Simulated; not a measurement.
# Li2, r2SCAN: a self-consistent calculation at fixed positions

Program: an electronic-structure code (development build), plane waves with its own PAW datasets. The cell is a crystal's, with a point defect. It was generated, and needn't be a real material.

## Input

Lengths are in Å, energies in eV and positions fractional. Keys for the starting density, mixing and convergence are left out.

```yaml
crystal:
  lattice:
    - [-0.048488, 3.077992, 3.084621]
    - [3.205554, -0.062147, 3.09828]
    - [3.259982, 3.146079, -0.116575]
  atoms:
    - { symbol: Li, position: [0.244179, 0.227479, 0.257837] }
    - { symbol: Li, position: [0.705965, 0.814309, 0.711509] }
kpoints:
  mp_grid: { grid: [5, 5, 5], shift: [0.0, 0.0, 0.5] }
magnetization:
  spin_polarized: false
scf:
  occupations: { method: fermi_dirac }
  lower_state_search: "off"
hamiltonian:
  pseudopotentials: { kind: paw }
  xc: r2scan
basis:
  ecutwfc: 500
```

## Result

- Free energy: -409.7480 eV per cell, -204.8740 eV per atom (its zero depends on the PAW datasets)
- Energy extrapolated to zero smearing: -409.7318 eV per cell
- Valence electrons: 6
- k-points at the start of the run: 63
- Spin: not polarised

Electrons near each atom are the smooth valence density's integral over a sphere (radii in Å: Li 1.40). The spheres may overlap, only waves up to 11 Å⁻¹ are summed, and the values aren't ionic charges.

| Atom | Electrons |
|---|---|
| Li 1 | 2.30 |
| Li 2 | 2.30 |

Long-wave Fourier components of the smooth valence density, as its integral over the cell times exp(-iG·r), in electrons:

| h k l | d, Å | Re | Im |
|---|---|---|---|
| 0 0 1 | 3.767 | -0.57 | -0.06 |
| 0 1 0 | 3.684 | 1.03 | -0.14 |
| 1 0 0 | 3.658 | -0.45 | -0.07 |
| 1 1 1 | 3.585 | -0.03 | 0.00 |
| 0 1 1 | 3.256 | -3.56 | 0.12 |
| 1 1 0 | 3.147 | -3.49 | -0.09 |
| 1 0 1 | 3.141 | -3.30 | -0.85 |
| 1 0 -1 | 2.300 | 3.20 | 0.19 |
| 0 1 -1 | 2.270 | 2.84 | -0.66 |
| 1 1 2 | 2.261 | 3.08 | 0.68 |
| 1 -1 0 | 2.260 | 2.82 | 0.83 |
| 1 2 1 | 2.227 | 3.04 | -0.03 |
| 2 1 1 | 2.178 | 2.99 | 0.85 |
| 0 1 2 | 1.977 | 0.06 | 0.00 |

This state isn't known to be the ground state.
